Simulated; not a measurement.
# MnSb2O6, PBE +U: a self-consistent calculation at fixed positions

Program: an electronic-structure code (development build), plane waves with its own PAW datasets. The cell is a slab in vacuum. It was generated, and needn't be a real material.

## Input

Lengths are in Å, energies in eV and positions fractional. Keys for the starting density, mixing and convergence are left out.

```yaml
crystal:
  lattice:
    - [5.184832, 0.0, 0.0]
    - [-2.5164, -4.512319, 0.0]
    - [0.0, 0.0, 20.76868708]
  atoms:
    - { symbol: Mn, position: [0.979079, 0.950432, 0.47300802] }
    - { symbol: Sb, position: [0.704141, 0.315346, 0.58497219] }
    - { symbol: Sb, position: [0.346623, 0.633309, 0.59073003] }
    - { symbol: O, position: [0.019429, 0.406927, 0.5467654] }
    - { symbol: O, position: [0.27804, 0.995176, 0.52764345] }
    - { symbol: O, position: [0.657289, 0.679877, 0.53719155] }
    - { symbol: O, position: [0.611863, 0.963685, 0.40926997] }
    - { symbol: O, position: [0.95224, 0.598773, 0.41133695] }
    - { symbol: O, position: [0.330783, 0.343971, 0.41737682] }
kpoints:
  mp_grid: { grid: [4, 4, 1], shift: [0.5, 0.5, 0.0] }
magnetization:
  spin_polarized: false
scf:
  occupations: { method: methfessel_paxton, width: 0.055 }
hamiltonian:
  pseudopotentials: { kind: paw }
  xc: pbe
  hubbard:
    projectors: all-electron-ortho-atomic
    sites: [{ species: Mn, l: d, u_eff: 3.2 }]
efield:
  axis: 3
  dipole_correction: true
basis:
  ecutwfc: 420
```

## Result

- Free energy: -20247.9824 eV per cell, -2249.7758 eV per atom (its zero depends on the PAW datasets)
- Energy extrapolated to zero smearing: -20247.9812 eV per cell
- Valence electrons: 81
- k-points at the start of the run: 8
- Spin: not polarised

Electrons near each atom are the smooth valence density's integral over a sphere (radii in Å: Mn 1.40, Sb 1.40, O 0.95). The spheres may overlap, only waves up to 11 Å⁻¹ are summed, and the values aren't ionic charges.

| Atom | Electrons |
|---|---|
| Mn 1 | 14.33 |
| Sb 2 | 13.89 |
| Sb 3 | 13.87 |
| O 4 | 6.11 |
| O 5 | 5.56 |
| O 6 | 5.73 |
| O 7 | 5.12 |
| O 8 | 5.15 |
| O 9 | 5.14 |

Eigenvalues of the Hubbard occupation matrices (for one spin):

- Mn 1 3d: 0.25 0.29 0.37 0.85 0.90

Long-wave Fourier components of the smooth valence density, as its integral over the cell times exp(-iG·r), in electrons:

| h k l | d, Å | Re | Im |
|---|---|---|---|
| 0 0 1 | 20.769 | -72.4 | 7.62 |
| 0 0 2 | 10.384 | 49.8 | -12.5 |
| 0 0 3 | 6.923 | -21.2 | 13.5 |
| 0 0 4 | 5.192 | -4.34 | -11.0 |
| 1 0 0 | 4.528 | 2.16 | 1.97 |
| 0 1 0 | 4.512 | -3.88 | 3.76 |
| 1 -1 0 | 4.463 | -0.12 | 0.91 |
| 1 0 1 | 4.424 | -3.37 | -7.47 |
| 1 0 -1 | 4.424 | -3.81 | 4.02 |
| 0 1 1 | 4.409 | 2.90 | -11.9 |
| 0 1 -1 | 4.409 | 0.61 | 4.51 |
| 1 -1 1 | 4.363 | -4.24 | -7.15 |
| 1 -1 -1 | 4.363 | 0.88 | 7.08 |
| 0 0 5 | 4.154 | 20.3 | 6.83 |

This state isn't known to be the ground state.
